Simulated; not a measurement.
# Cs2O4H6, a composed functional: a self-consistent calculation at fixed positions

Program: an electronic-structure code (development build), plane waves with its own PAW datasets. The cell is strained, with displaced atoms. It was generated, and needn't be a real material.

## Input

Lengths are in Å, energies in eV and positions fractional. Keys for the starting density, mixing and convergence are left out.

```yaml
crystal:
  lattice:
    - [-3.9e-05, 4.398348, -0.000587]
    - [4.398676, -3.9e-05, 0.000644]
    - [2.198182, 2.200191, -7.763468]
  atoms:
    - { symbol: Cs, position: [0.866153, 0.126065, 0.753749] }
    - { symbol: Cs, position: [0.124868, 0.874871, 0.252255] }
    - { symbol: O, position: [0.705172, 0.459212, 0.090428] }
    - { symbol: O, position: [0.457683, 0.708949, 0.59027] }
    - { symbol: O, position: [0.294723, 0.537791, 0.912066] }
    - { symbol: O, position: [0.542379, 0.303981, 0.411834] }
    - { symbol: H, position: [0.626717, 0.368564, 0.250192] }
    - { symbol: H, position: [0.379705, 0.634479, 0.744283] }
    - { symbol: H, position: [0.498435, 0.502271, 0.001588] }
    - { symbol: H, position: [0.501007, 0.993196, 0.500442] }
    - { symbol: H, position: [0.997793, 0.502869, 0.997528] }
    - { symbol: H, position: [0.491808, 0.496779, 0.500716] }
kpoints:
  mp_grid: { grid: [4, 4, 3], shift: [0.5, 0.5, 0.5] }
magnetization:
  spin_polarized: false
scf:
  occupations: { method: fermi_dirac, width: 0.0259 }
  lower_state_search: "off"
hamiltonian:
  pseudopotentials: { kind: paw }
  xc: { exchange: r2scan, correlation: pbe }
basis:
  ecutwfc: 500
```

## Result

- Free energy: -13744.3804 eV per cell, -1145.3650 eV per atom (its zero depends on the PAW datasets)
- Energy extrapolated to zero smearing: -13744.3804 eV per cell
- Valence electrons: 48
- k-points at the start of the run: 24
- Spin: not polarised

Electrons near each atom are the smooth valence density's integral over a sphere (radii in Å: Cs 1.40, O 0.95, H 0.66). The spheres may overlap, only waves up to 11 Å⁻¹ are summed, and the values aren't ionic charges.

| Atom | Electrons |
|---|---|
| Cs 1 | 6.70 |
| Cs 2 | 6.70 |
| O 3 | 5.79 |
| O 4 | 5.82 |
| O 5 | 5.78 |
| O 6 | 5.79 |
| H 7 | 0.75 |
| H 8 | 0.76 |
| H 9 | 0.68 |
| H 10 | 0.67 |
| H 11 | 0.67 |
| H 12 | 0.69 |

Long-wave Fourier components of the smooth valence density, as its integral over the cell times exp(-iG·r), in electrons:

| h k l | d, Å | Re | Im |
|---|---|---|---|
| 0 0 1 | 7.763 | 0.06 | -0.01 |
| 0 1 0 | 4.232 | -8.79 | 0.04 |
| 1 0 1 | 4.232 | 8.31 | -0.13 |
| 0 1 1 | 4.232 | -8.21 | -0.02 |
| 1 0 0 | 4.231 | -8.78 | 0.17 |
| 0 0 2 | 3.882 | 1.43 | 0.17 |
| 0 1 -1 | 3.352 | -4.75 | -0.47 |
| 1 0 2 | 3.352 | -4.48 | 0.04 |
| 0 1 2 | 3.351 | -4.49 | -0.12 |
| 1 0 -1 | 3.351 | 4.92 | 0.27 |
| 1 -1 0 | 3.110 | 0.39 | 0.03 |
| 1 1 1 | 3.110 | -0.42 | -0.02 |
| 1 -1 1 | 2.888 | -15.9 | -0.22 |
| 1 1 0 | 2.887 | 15.7 | -0.03 |

This state isn't known to be the ground state.
